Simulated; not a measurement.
# Pb2Pd4Gd4, PBE: a self-consistent calculation at fixed positions

Program: an electronic-structure code (development build), plane waves with its own PAW datasets. The cell matches entry 1532874 of the Crystallography Open Database, at 0.981 times its volume per atom.

## Input

Lengths are in Å, energies in eV and positions fractional. Keys for the starting density, mixing and convergence are left out.

```yaml
crystal:
  lattice:
    - [7.73282797, 0.0, 0.0]
    - [0.0, 7.73282797, 0.0]
    - [0.0, 0.0, 3.69676252]
  atoms:
    - { symbol: Pb, position: [0.0, 0.0, 0.0] }
    - { symbol: Pb, position: [0.5, 0.5, 0.0] }
    - { symbol: Pd, position: [0.3762, 0.8762, 0.0], spin: 1.0 }
    - { symbol: Pd, position: [0.1238, 0.3762, 0.0], spin: -1.0 }
    - { symbol: Pd, position: [0.6238, 0.1238, 0.0], spin: 1.0 }
    - { symbol: Pd, position: [0.8762, 0.6238, 0.0], spin: -1.0 }
    - { symbol: Gd, position: [0.1746, 0.6746, 0.5], spin: 7.0 }
    - { symbol: Gd, position: [0.3254, 0.1746, 0.5], spin: -7.0 }
    - { symbol: Gd, position: [0.8254, 0.3254, 0.5], spin: 7.0 }
    - { symbol: Gd, position: [0.6746, 0.8254, 0.5], spin: -7.0 }
kpoints:
  mp_grid: { grid: [3, 3, 5], shift: [0.0, 0.0, 0.0] }
magnetization:
  spin_polarized: true
scf:
  occupations: { method: fermi_dirac }
hamiltonian:
  pseudopotentials: { kind: paw }
  xc: pbe
basis:
  ecutwfc: 420
```

## Result

- Free energy: -89041.1018 eV per cell, -8904.1102 eV per atom (its zero depends on the PAW datasets)
- Energy extrapolated to zero smearing: -89040.9758 eV per cell
- Valence electrons: 172
- k-points at the start of the run: 12
- Spin: collinear
- Total spin moment of the cell: about 0.0 μB

Electrons near each atom are the smooth valence density's integral over a sphere (radii in Å: Pb 1.40, Pd 1.40, Gd 1.40). The spheres may overlap, only waves up to 11 Å⁻¹ are summed, and the values aren't ionic charges. The spin moments are the program's own, from other spheres that don't overlap.

| Atom | Electrons | Spin moment, μB |
|---|---|---|
| Pb 1 | 12.13 | 0.00 |
| Pb 2 | 12.13 | 0.00 |
| Pd 3 | 17.42 | 0.00 |
| Pd 4 | 17.42 | 0.00 |
| Pd 5 | 17.42 | 0.00 |
| Pd 6 | 17.42 | 0.00 |
| Gd 7 | 15.79 | 6.92 |
| Gd 8 | 15.79 | -6.92 |
| Gd 9 | 15.79 | 6.92 |
| Gd 10 | 15.79 | -6.92 |

Long-wave Fourier components of the smooth valence density, as the integral over the cell of the density times exp(-iG·r), in electrons:

| h k l | d, Å | Re | Im |
|---|---|---|---|
| 1 1 0 | 5.468 | -21.5 | 0.00 |
| 1 -1 0 | 5.468 | -21.5 | 0.00 |
| 0 2 0 | 3.866 | -9.64 | 0.00 |
| 2 0 0 | 3.866 | -9.64 | 0.00 |
| 0 0 1 | 3.697 | 23.2 | 0.00 |
| 1 2 0 | 3.458 | 2.59 | 0.00 |
| 1 -2 0 | 3.458 | -2.59 | 0.00 |
| 2 1 0 | 3.458 | -2.59 | 0.00 |
| 2 -1 0 | 3.458 | 2.59 | 0.00 |
| 1 1 1 | 3.062 | 0.06 | 0.00 |
| 1 1 -1 | 3.062 | 0.06 | 0.00 |
| 1 -1 1 | 3.062 | 0.06 | 0.00 |
| 1 -1 -1 | 3.062 | 0.06 | 0.00 |
| 2 2 0 | 2.734 | 26.6 | 0.00 |

This state isn't known to be the ground state.
